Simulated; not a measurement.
# Si2Cu2Lu2, r2SCAN: a self-consistent calculation at fixed positions

Program: an electronic-structure code (development build), plane waves with its own PAW datasets. The cell is strained, with displaced atoms. It was generated, and needn't be a real material.

## Input

Lengths are in Å, energies in eV and positions fractional. Keys for the starting density, mixing and convergence are left out.

```yaml
crystal:
  lattice:
    - [1.975571, 3.550218, 0.008615]
    - [-2.214599, 3.688221, 0.174882]
    - [-0.28342, 0.18059, 7.050914]
  atoms:
    - { symbol: Si, position: [0.332624, 0.348683, 0.730256] }
    - { symbol: Si, position: [0.694479, 0.670267, 0.26233] }
    - { symbol: Cu, position: [0.24208, 0.404329, 0.267589] }
    - { symbol: Cu, position: [0.665021, 0.668265, 0.780182] }
    - { symbol: Lu, position: [0.009156, 0.955277, 0.99553] }
    - { symbol: Lu, position: [0.971636, 0.00563, 0.507132] }
kpoints:
  mp_grid: { grid: [5, 5, 3], shift: [0.5, 0.0, 0.5] }
magnetization:
  spin_polarized: false
scf:
  occupations: { method: cold, width: 0.0341 }
  lower_state_search: "off"
hamiltonian:
  pseudopotentials: { kind: paw }
  xc: r2scan
basis:
  ecutwfc: 500
```

## Result

- Free energy: -44030.4832 eV per cell, -7338.4139 eV per atom (its zero depends on the PAW datasets)
- Energy extrapolated to zero smearing: -44030.4833 eV per cell
- Valence electrons: 96
- k-points at the start of the run: 38
- Spin: not polarised

Electrons near each atom are the smooth valence density's integral over a sphere (radii in Å: Si 1.40, Cu 1.40, Lu 1.40). The spheres may overlap, only waves up to 11 Å⁻¹ are summed, and the values aren't ionic charges.

| Atom | Electrons |
|---|---|
| Si 1 | 3.52 |
| Si 2 | 3.97 |
| Cu 3 | 19.02 |
| Cu 4 | 18.80 |
| Lu 5 | 22.87 |
| Lu 6 | 22.91 |

Long-wave Fourier components of the smooth valence density, as the integral over the cell of the density times exp(-iG·r), in electrons:

| h k l | d, Å | Re | Im |
|---|---|---|---|
| 0 0 1 | 7.028 | 0.76 | 1.44 |
| 0 1 0 | 3.716 | 14.7 | 9.68 |
| 1 1 0 | 3.610 | 17.9 | 6.08 |
| 1 0 0 | 3.519 | 28.6 | 0.23 |
| 0 0 2 | 3.514 | 4.43 | 8.39 |
| 0 1 1 | 3.419 | -19.8 | 15.7 |
| 1 1 1 | 3.275 | 21.7 | 0.90 |
| 1 0 -1 | 3.201 | 24.1 | 7.21 |
| 0 1 -1 | 3.166 | 18.5 | 2.79 |
| 1 1 -1 | 3.152 | -22.7 | -5.73 |
| 1 0 1 | 3.095 | -26.3 | -7.13 |
| 0 1 2 | 2.681 | 46.2 | -5.28 |
| 1 1 2 | 2.580 | 47.7 | 1.15 |
| 1 0 -2 | 2.541 | 37.8 | 6.89 |

This state isn't known to be the ground state.
